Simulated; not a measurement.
# Pt4Sr2Cd8, PBE: a self-consistent calculation at fixed positions

Program: an electronic-structure code (development build), plane waves with its own PAW datasets. The cell is a slab in vacuum. It was generated, and needn't be a real material.

## Input

Lengths are in Å, energies in eV and positions fractional. Keys for the starting density, mixing and convergence are left out.

```yaml
crystal:
  lattice:
    - [4.540211, 0.0, 0.0]
    - [0.008269, 8.361611, 0.0]
    - [0.0, 0.0, 24.55957284]
  atoms:
    - { symbol: Pt, position: [0.986519, 0.269096, 0.44190411] }
    - { symbol: Pt, position: [0.490958, 0.233446, 0.61467792] }
    - { symbol: Pt, position: [0.987876, 0.727547, 0.59058775] }
    - { symbol: Pt, position: [0.504042, 0.767474, 0.42059619] }
    - { symbol: Sr, position: [0.014403, 0.99573, 0.34609723] }
    - { symbol: Sr, position: [0.49779, 0.4994, 0.51872085] }
    - { symbol: Cd, position: [0.003148, 0.839093, 0.48776403] }
    - { symbol: Cd, position: [0.510218, 0.103171, 0.46265822] }
    - { symbol: Cd, position: [0.00144, 0.162016, 0.54964723] }
    - { symbol: Cd, position: [0.500722, 0.893324, 0.56855268] }
    - { symbol: Cd, position: [0.480214, 0.3419, 0.37376761] }
    - { symbol: Cd, position: [0.994484, 0.59944, 0.39743961] }
    - { symbol: Cd, position: [0.485519, 0.664131, 0.65390278] }
    - { symbol: Cd, position: [0.004563, 0.409628, 0.63321483] }
kpoints:
  mp_grid: { grid: [4, 2, 1], shift: [0.5, 0.5, 0.0] }
magnetization:
  spin_polarized: false
scf:
  occupations: { method: fermi_dirac }
  lower_state_search: "off"
hamiltonian:
  pseudopotentials: { kind: paw }
  xc: pbe
efield:
  axis: 3
  dipole_correction: true
basis:
  ecutwfc: 420
```

## Result

- Free energy: -123218.4681 eV per cell, -8801.3191 eV per atom (its zero depends on the PAW datasets)
- Energy extrapolated to zero smearing: -123218.3495 eV per cell
- Valence electrons: 252
- k-points at the start of the run: 4
- Spin: not polarised

Electrons near each atom are the smooth valence density's integral over a sphere (radii in Å: Pt 1.40, Sr 1.40, Cd 1.40). The spheres may overlap, only waves up to 11 Å⁻¹ are summed, and the values aren't ionic charges.

| Atom | Electrons |
|---|---|
| Pt 1 | 16.93 |
| Pt 2 | 16.85 |
| Pt 3 | 16.96 |
| Pt 4 | 16.87 |
| Sr 5 | 7.94 |
| Sr 6 | 7.99 |
| Cd 7 | 18.79 |
| Cd 8 | 18.80 |
| Cd 9 | 18.76 |
| Cd 10 | 18.80 |
| Cd 11 | 18.66 |
| Cd 12 | 18.75 |
| Cd 13 | 18.68 |
| Cd 14 | 18.75 |

Long-wave Fourier components of the smooth valence density, as its integral over the cell times exp(-iG·r), in electrons:

| h k l | d, Å | Re | Im |
|---|---|---|---|
| 0 0 1 | 24.560 | -207 | 12.8 |
| 0 0 2 | 12.280 | 99.1 | -13.9 |
| 0 1 0 | 8.362 | -2.37 | 1.60 |
| 0 0 3 | 8.187 | 7.77 | 1.43 |
| 0 1 1 | 7.915 | -14.5 | -7.45 |
| 0 1 -1 | 7.915 | 0.26 | 5.50 |
| 0 1 2 | 6.912 | 36.3 | 1.85 |
| 0 1 -2 | 6.912 | 21.1 | -1.39 |
| 0 0 4 | 6.140 | -63.0 | 15.2 |
| 0 1 3 | 5.850 | -47.5 | 12.2 |
| 0 1 -3 | 5.850 | -45.2 | -14.0 |
| 0 1 4 | 4.949 | 42.0 | -21.9 |
| 0 1 -4 | 4.949 | 50.4 | 26.2 |
| 0 0 5 | 4.912 | 58.4 | -23.1 |

This state isn't known to be the ground state.
